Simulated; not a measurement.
# Pr2Co2S2O5, r2SCAN: a self-consistent calculation at fixed positions

Program: an electronic-structure code (development build), plane waves with its own PAW datasets. The cell is a known structure type with other elements put in, at an estimated volume. It was generated, and needn't be a real material.

## Input

Lengths are in Å, energies in eV and positions fractional. Keys for the starting density, mixing and convergence are left out.

```yaml
crystal:
  lattice:
    - [0.0, 3.8122875, 0.0]
    - [3.8122875, 0.0, 0.0]
    - [1.90614375, 1.90614375, -11.34330265]
  atoms:
    - { symbol: Pr, position: [0.33434, 0.33434, 0.33132] }
    - { symbol: Pr, position: [0.66566, 0.66566, 0.66868] }
    - { symbol: Co, position: [0.07796, 0.07796, 0.84408] }
    - { symbol: Co, position: [0.92204, 0.92204, 0.15592] }
    - { symbol: S, position: [0.20301, 0.20301, 0.59398] }
    - { symbol: S, position: [0.79699, 0.79699, 0.40602] }
    - { symbol: O, position: [0.5967, 0.0967, 0.8066] }
    - { symbol: O, position: [0.0967, 0.5967, 0.8066] }
    - { symbol: O, position: [0.4033, 0.9033, 0.1934] }
    - { symbol: O, position: [0.9033, 0.4033, 0.1934] }
    - { symbol: O, position: [0.0, 0.0, 0.0] }
kpoints:
  mp_grid: { grid: [5, 5, 2], shift: [0.0, 0.0, 0.0] }
magnetization:
  spin_polarized: false
scf:
  occupations: { method: fermi_dirac }
hamiltonian:
  pseudopotentials: { kind: paw }
  xc: r2scan
basis:
  ecutwfc: 500
```

## Result

- Free energy: -28819.3804 eV per cell, -2619.9437 eV per atom (its zero depends on the PAW datasets)
- Energy extrapolated to zero smearing: -28819.0069 eV per cell
- Valence electrons: 102
- k-points at the start of the run: 26 (the crystal's symmetry wasn't imposed)
- Spin: not polarised

Electrons near each atom are the smooth valence density's integral over a sphere (radii in Å: Pr 1.40, Co 1.39, S 1.32, O 0.95). The spheres may overlap, only waves up to 11 Å⁻¹ are summed, and the values aren't ionic charges.

| Atom | Electrons |
|---|---|
| Pr 1 | 10.35 |
| Pr 2 | 10.35 |
| Co 3 | 17.39 |
| Co 4 | 17.39 |
| S 5 | 5.46 |
| S 6 | 5.46 |
| O 7 | 5.65 |
| O 8 | 5.65 |
| O 9 | 5.65 |
| O 10 | 5.65 |
| O 11 | 5.59 |

Long-wave Fourier components of the smooth valence density, as its integral over the cell times exp(-iG·r), in electrons:

| h k l | d, Å | Re | Im |
|---|---|---|---|
| 0 0 1 | 11.343 | 11.4 | 0.00 |
| 0 0 2 | 5.672 | -29.4 | 0.00 |
| 0 0 3 | 3.781 | -23.3 | 0.00 |
| 0 1 0 | 3.760 | 23.7 | 0.01 |
| 0 1 1 | 3.760 | 23.7 | -0.01 |
| 1 0 0 | 3.760 | 23.7 | -0.01 |
| 1 0 1 | 3.760 | 23.7 | 0.01 |
| 0 1 2 | 3.404 | 15.4 | 0.00 |
| 0 1 -1 | 3.404 | 15.4 | 0.00 |
| 1 0 2 | 3.404 | 15.4 | 0.00 |
| 1 0 -1 | 3.404 | 15.4 | 0.00 |
| 0 1 -2 | 2.919 | -14.4 | 0.00 |
| 1 0 -2 | 2.919 | -14.4 | 0.00 |
| 0 1 3 | 2.919 | -14.4 | 0.00 |

This state isn't known to be the ground state.
